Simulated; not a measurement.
# Cl4Hg6S4, r2SCAN: a self-consistent calculation at fixed positions

Program: an electronic-structure code (development build), plane waves with its own PAW datasets. The cell is a crystal's, with a point defect. It was generated, and needn't be a real material. It carries a charge of -1 e.

## Input

Lengths are in Å, energies in eV and positions fractional. Keys for the starting density, mixing and convergence are left out.

```yaml
crystal:
  lattice:
    - [-4.588547, 4.566851, 4.582869]
    - [4.609367, -4.598767, 4.635604]
    - [4.557458, 4.567677, -4.614784]
  atoms:
    - { symbol: Cl, position: [0.051524, 0.035229, 0.050508] }
    - { symbol: Cl, position: [0.508546, 0.037767, 0.458347] }
    - { symbol: Cl, position: [0.458489, 0.505872, 0.005145] }
    - { symbol: Cl, position: [0.015163, 0.465875, 0.502305] }
    - { symbol: Hg, position: [0.514708, 0.533205, 0.530094] }
    - { symbol: S, position: [0.518962, 0.027167, 0.96492] }
    - { symbol: S, position: [0.966281, 0.477841, 0.977045] }
    - { symbol: S, position: [0.975012, 0.961133, 0.484137] }
    - { symbol: Hg, position: [0.249188, 0.496872, 0.333855] }
    - { symbol: Hg, position: [0.800194, 0.951134, 0.206911] }
    - { symbol: S, position: [0.308946, 0.28321, 0.563312] }
    - { symbol: Hg, position: [0.182484, 0.747318, 0.953384] }
    - { symbol: Hg, position: [0.573945, 0.307711, 0.239596] }
    - { symbol: Hg, position: [0.996214, 0.187197, 0.752864] }
kpoints:
  mp_grid: { grid: [3, 3, 3], shift: [0.0, 0.0, 0.0] }
magnetization:
  spin_polarized: true
scf:
  occupations: { method: fermi_dirac, width: 0.0862 }
hamiltonian:
  pseudopotentials: { kind: paw }
  xc: r2scan
total_charge: -1
basis:
  ecutwfc: 500
```

## Result

- Free energy: -90912.8572 eV per cell, -6493.7755 eV per atom (its zero depends on the PAW datasets)
- Energy extrapolated to zero smearing: -90912.8161 eV per cell
- Valence electrons: 173
- k-points at the start of the run: 14
- Spin: collinear
- Total spin moment of the cell: about 1.1 μB

Electrons near each atom are the smooth valence density's integral over a sphere (radii in Å: Cl 1.28, Hg 1.40, S 1.32). The spheres may overlap, only waves up to 11 Å⁻¹ are summed, and the values aren't ionic charges. The spin moments are the program's own, from other spheres that don't overlap.

| Atom | Electrons | Spin moment, μB |
|---|---|---|
| Cl 1 | 6.21 | 0.00 |
| Cl 2 | 6.15 | 0.08 |
| Cl 3 | 6.18 | 0.07 |
| Cl 4 | 6.21 | 0.00 |
| Hg 5 | 19.58 | 0.03 |
| S 6 | 5.23 | -0.02 |
| S 7 | 5.24 | 0.01 |
| S 8 | 5.72 | 0.13 |
| Hg 9 | 19.35 | 0.01 |
| Hg 10 | 18.70 | 0.01 |
| S 11 | 5.22 | 0.48 |
| Hg 12 | 18.48 | 0.00 |
| Hg 13 | 18.62 | -0.01 |
| Hg 14 | 18.68 | 0.00 |

Long-wave Fourier components of the smooth valence density, as the integral over the cell of the density times exp(-iG·r), in electrons:

| h k l | d, Å | Re | Im |
|---|---|---|---|
| 0 1 0 | 6.515 | -14.4 | -15.7 |
| 0 1 -1 | 6.511 | 25.2 | 12.1 |
| 1 -1 0 | 6.492 | 16.5 | 26.1 |
| 1 0 -1 | 6.485 | 7.40 | -26.7 |
| 1 0 0 | 6.466 | -0.30 | -13.1 |
| 0 0 1 | 6.449 | -3.19 | -24.3 |
| 1 1 -1 | 4.609 | -41.3 | 3.10 |
| 1 -1 -1 | 4.583 | -20.5 | -8.42 |
| 1 -1 1 | 4.567 | -26.5 | -16.4 |
| 0 2 -1 | 3.773 | -53.4 | 30.3 |
| 1 -2 0 | 3.762 | -1.48 | 13.1 |
| 1 -2 1 | 3.757 | -5.64 | -12.7 |
| 1 1 -2 | 3.753 | 10.9 | -9.09 |
| 1 1 0 | 3.747 | 36.5 | 30.1 |

This state isn't known to be the ground state.
